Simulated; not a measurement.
# LaO6H6, r2SCAN: a self-consistent calculation at fixed positions

Program: an electronic-structure code (development build), plane waves with its own PAW datasets. The system is an isolated atom, molecule or cluster in a periodic box.

## Input

Lengths are in Å, energies in eV and positions fractional. Keys for the starting density, mixing and convergence are left out.

```yaml
crystal:
  lattice:
    - [15.84781, 0.0, 0.0]
    - [0.0, 17.065837, 0.0]
    - [0.0, 0.0, 16.436179]
  atoms:
    - { symbol: La, position: [0.529594195, 0.499524128, 0.491740601] }
    - { symbol: O, position: [0.553969526, 0.652088536, 0.509735379] }
    - { symbol: H, position: [0.513634236, 0.681908652, 0.553802936] }
    - { symbol: O, position: [0.419687372, 0.533067513, 0.365162285] }
    - { symbol: H, position: [0.355802637, 0.531310572, 0.382023824] }
    - { symbol: O, position: [0.498389763, 0.345663853, 0.463195142] }
    - { symbol: H, position: [0.455065201, 0.318091348, 0.494421546] }
    - { symbol: O, position: [0.633223945, 0.460491254, 0.615174186] }
    - { symbol: H, position: [0.608399471, 0.466653815, 0.669722795] }
    - { symbol: O, position: [0.395650607, 0.502034279, 0.603228458] }
    - { symbol: H, position: [0.342539143, 0.510803205, 0.571361806] }
    - { symbol: O, position: [0.657460857, 0.498480309, 0.381136132] }
    - { symbol: H, position: [0.645411617, 0.502230674, 0.330277205] }
kpoints:
  mp_grid: { grid: [1, 1, 1], shift: [0.0, 0.0, 0.0] }
magnetization:
  spin_polarized: true
scf:
  occupations: { method: fermi_dirac }
hamiltonian:
  pseudopotentials: { kind: paw }
  xc: r2scan
basis:
  ecutwfc: 500
```

## Result

- Free energy: -9764.5040 eV per cell, -751.1157 eV per atom (its zero depends on the PAW datasets)
- Energy extrapolated to zero smearing: -9764.3470 eV per cell
- Valence electrons: 53
- k-points at the start of the run: 1
- Spin: collinear
- Total spin moment of the cell: about 3.0 μB

Electrons near each atom are the smooth valence density's integral over a sphere (radii in Å: La 1.40, O 0.95, H 0.66). The spheres may overlap, only waves up to 11 Å⁻¹ are summed, and the values aren't ionic charges. The spin moments are the program's own, from other spheres that don't overlap.

| Atom | Electrons | Spin moment, μB |
|---|---|---|
| La 1 | 7.89 | -0.04 |
| O 2 | 5.55 | 0.21 |
| H 3 | 0.78 | -0.01 |
| O 4 | 5.56 | 0.22 |
| H 5 | 0.87 | -0.01 |
| O 6 | 5.64 | 0.18 |
| H 7 | 1.02 | 0.00 |
| O 8 | 5.64 | 0.18 |
| H 9 | 1.01 | 0.00 |
| O 10 | 5.62 | 0.17 |
| H 11 | 0.97 | 0.00 |
| O 12 | 5.76 | 0.14 |
| H 13 | 1.38 | 0.00 |

Long-wave Fourier components of the smooth valence density, as its integral over the cell times exp(-iG·r), in electrons:

| h k l | d, Å | Re | Im |
|---|---|---|---|
| 0 1 0 | 17.066 | -45.5 | -0.25 |
| 0 0 1 | 16.436 | -44.1 | -2.52 |
| 1 0 0 | 15.848 | -43.3 | 6.56 |
| 0 1 1 | 11.838 | 37.4 | 2.33 |
| 0 1 -1 | 11.838 | 36.6 | -1.98 |
| 1 1 0 | 11.613 | 36.4 | -5.37 |
| 1 -1 0 | 11.613 | 36.2 | -5.77 |
| 1 0 1 | 11.408 | 37.3 | -3.38 |
| 1 0 -1 | 11.408 | 36.4 | -7.42 |
| 1 1 1 | 9.484 | -30.3 | 2.85 |
| 1 1 -1 | 9.484 | -29.2 | 5.66 |
| 1 -1 1 | 9.484 | -31.4 | 2.83 |
| 1 -1 -1 | 9.484 | -29.9 | 6.49 |
| 0 2 0 | 8.533 | 29.5 | 0.30 |

This state isn't known to be the ground state.
